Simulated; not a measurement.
# RbLuO2, a composed functional: a self-consistent calculation at fixed positions

Program: an electronic-structure code (development build), plane waves with its own PAW datasets. The cell matches entry 1528053 of the Crystallography Open Database, at 0.995 times its volume per atom.

## Input

Lengths are in Å, energies in eV and positions fractional. Keys for the starting density, mixing and convergence are left out.

```yaml
crystal:
  lattice:
    - [3.39373, 0.0, 0.0]
    - [-1.696865, 2.93906, 0.0]
    - [0.0, -1.95937, 6.371558]
  atoms:
    - { symbol: Rb, position: [0.0, 0.0, 0.0] }
    - { symbol: Lu, position: [0.5, 0.0, 0.5] }
    - { symbol: O, position: [0.223, 0.446, 0.669] }
    - { symbol: O, position: [0.777, 0.554, 0.331] }
kpoints:
  mp_grid: { grid: [6, 6, 3], shift: [0.0, 0.5, 0.5] }
magnetization:
  spin_polarized: false
scf:
  occupations: { method: fermi_dirac, width: 0.0773 }
  lower_state_search: "off"
hamiltonian:
  pseudopotentials: { kind: paw }
  xc: { exchange: r2scan, correlation: pbe }
basis:
  ecutwfc: 500
```

## Result

- Free energy: -19163.0149 eV per cell, -4790.7537 eV per atom (its zero depends on the PAW datasets)
- Energy extrapolated to zero smearing: -19163.0149 eV per cell
- Valence electrons: 46
- k-points at the start of the run: 33
- Spin: not polarised

Electrons near each atom are the smooth valence density's integral over a sphere (radii in Å: Rb 1.40, Lu 1.40, O 0.95). The spheres may overlap, only waves up to 11 Å⁻¹ are summed, and the values aren't ionic charges.

| Atom | Electrons |
|---|---|
| Rb 1 | 7.54 |
| Lu 2 | 23.15 |
| O 3 | 5.76 |
| O 4 | 5.76 |

Long-wave Fourier components of the smooth valence density, as its integral over the cell times exp(-iG·r), in electrons:

| h k l | d, Å | Re | Im |
|---|---|---|---|
| 0 0 1 | 6.372 | -20.9 | 0.00 |
| 0 0 2 | 3.186 | 17.2 | 0.00 |
| 1 0 0 | 2.905 | -11.3 | 0.00 |
| 1 -1 0 | 2.905 | -11.3 | 0.00 |
| 0 1 -1 | 2.905 | -11.3 | 0.00 |
| 1 0 -1 | 2.809 | 12.0 | 0.00 |
| 1 -1 1 | 2.809 | 12.0 | 0.00 |
| 0 1 0 | 2.809 | 12.0 | 0.00 |
| 1 0 1 | 2.503 | 24.8 | 0.00 |
| 1 -1 -1 | 2.503 | 24.8 | 0.00 |
| 0 1 -2 | 2.503 | 24.8 | 0.00 |
| 1 0 -2 | 2.330 | -6.27 | 0.00 |
| 1 -1 2 | 2.330 | -6.27 | 0.00 |
| 0 1 1 | 2.330 | -6.27 | 0.00 |

This state isn't known to be the ground state.
